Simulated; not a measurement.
# O6ReTbK2, BLYP: a self-consistent calculation at fixed positions

Program: an electronic-structure code (development build), plane waves with its own PAW datasets. The cell is a known structure type with other elements put in, at an estimated volume. It was generated, and needn't be a real material.

## Input

Lengths are in Å, energies in eV and positions fractional. Keys for the starting density, mixing and convergence are left out.

```yaml
crystal:
  lattice:
    - [0.0, 4.183376, 4.183376]
    - [4.183376, 0.0, 4.183376]
    - [4.183376, 4.183376, 0.0]
  atoms:
    - { symbol: O, position: [0.75, 0.25, 0.25] }
    - { symbol: O, position: [0.25, 0.75, 0.25] }
    - { symbol: O, position: [0.25, 0.75, 0.75] }
    - { symbol: O, position: [0.75, 0.25, 0.75] }
    - { symbol: O, position: [0.25, 0.25, 0.75] }
    - { symbol: O, position: [0.75, 0.75, 0.25] }
    - { symbol: Re, position: [0.0, 0.0, 0.0] }
    - { symbol: Tb, position: [0.5, 0.5, 0.5] }
    - { symbol: K, position: [0.25, 0.25, 0.25] }
    - { symbol: K, position: [0.75, 0.75, 0.75] }
kpoints:
  mp_grid: { grid: [4, 4, 4], shift: [0.0, 0.0, 0.0] }
magnetization:
  spin_polarized: false
scf:
  occupations: { method: cold, width: 0.2377 }
  lower_state_search: "off"
hamiltonian:
  pseudopotentials: { kind: paw }
  xc: blyp
basis:
  ecutwfc: 420
```

## Result

- Free energy: -27360.7922 eV per cell, -2736.0792 eV per atom (its zero depends on the PAW datasets)
- Energy extrapolated to zero smearing: -27360.7745 eV per cell
- Valence electrons: 88
- k-points at the start of the run: 8
- Spin: not polarised

Electrons near each atom are the smooth valence density's integral over a sphere (radii in Å: O 0.95, Re 1.40, Tb 1.40, K 1.40). The spheres may overlap, only waves up to 11 Å⁻¹ are summed, and the values aren't ionic charges.

| Atom | Electrons |
|---|---|
| O 1 | 5.63 |
| O 2 | 5.63 |
| O 3 | 5.63 |
| O 4 | 5.63 |
| O 5 | 5.63 |
| O 6 | 5.63 |
| Re 7 | 13.37 |
| Tb 8 | 17.49 |
| K 9 | 7.86 |
| K 10 | 7.86 |

Long-wave Fourier components of the smooth valence density, as its integral over the cell times exp(-iG·r), in electrons:

| h k l | d, Å | Re | Im |
|---|---|---|---|
| 0 0 1 | 4.830 | -3.86 | 0.00 |
| 0 1 0 | 4.830 | -3.86 | 0.00 |
| 1 0 0 | 4.830 | -3.86 | 0.00 |
| 1 1 1 | 4.830 | -3.86 | 0.00 |
| 0 1 1 | 4.183 | 22.2 | 0.00 |
| 1 0 1 | 4.183 | 22.2 | 0.00 |
| 1 1 0 | 4.183 | 22.2 | 0.00 |
| 0 1 -1 | 2.958 | 20.3 | 0.00 |
| 1 0 -1 | 2.958 | 20.3 | 0.00 |
| 1 1 2 | 2.958 | 20.3 | 0.00 |
| 1 2 1 | 2.958 | 20.3 | 0.00 |
| 1 -1 0 | 2.958 | 20.3 | 0.00 |
| 2 1 1 | 2.958 | 20.3 | 0.00 |
| 0 1 2 | 2.523 | -3.47 | 0.00 |

This state isn't known to be the ground state.
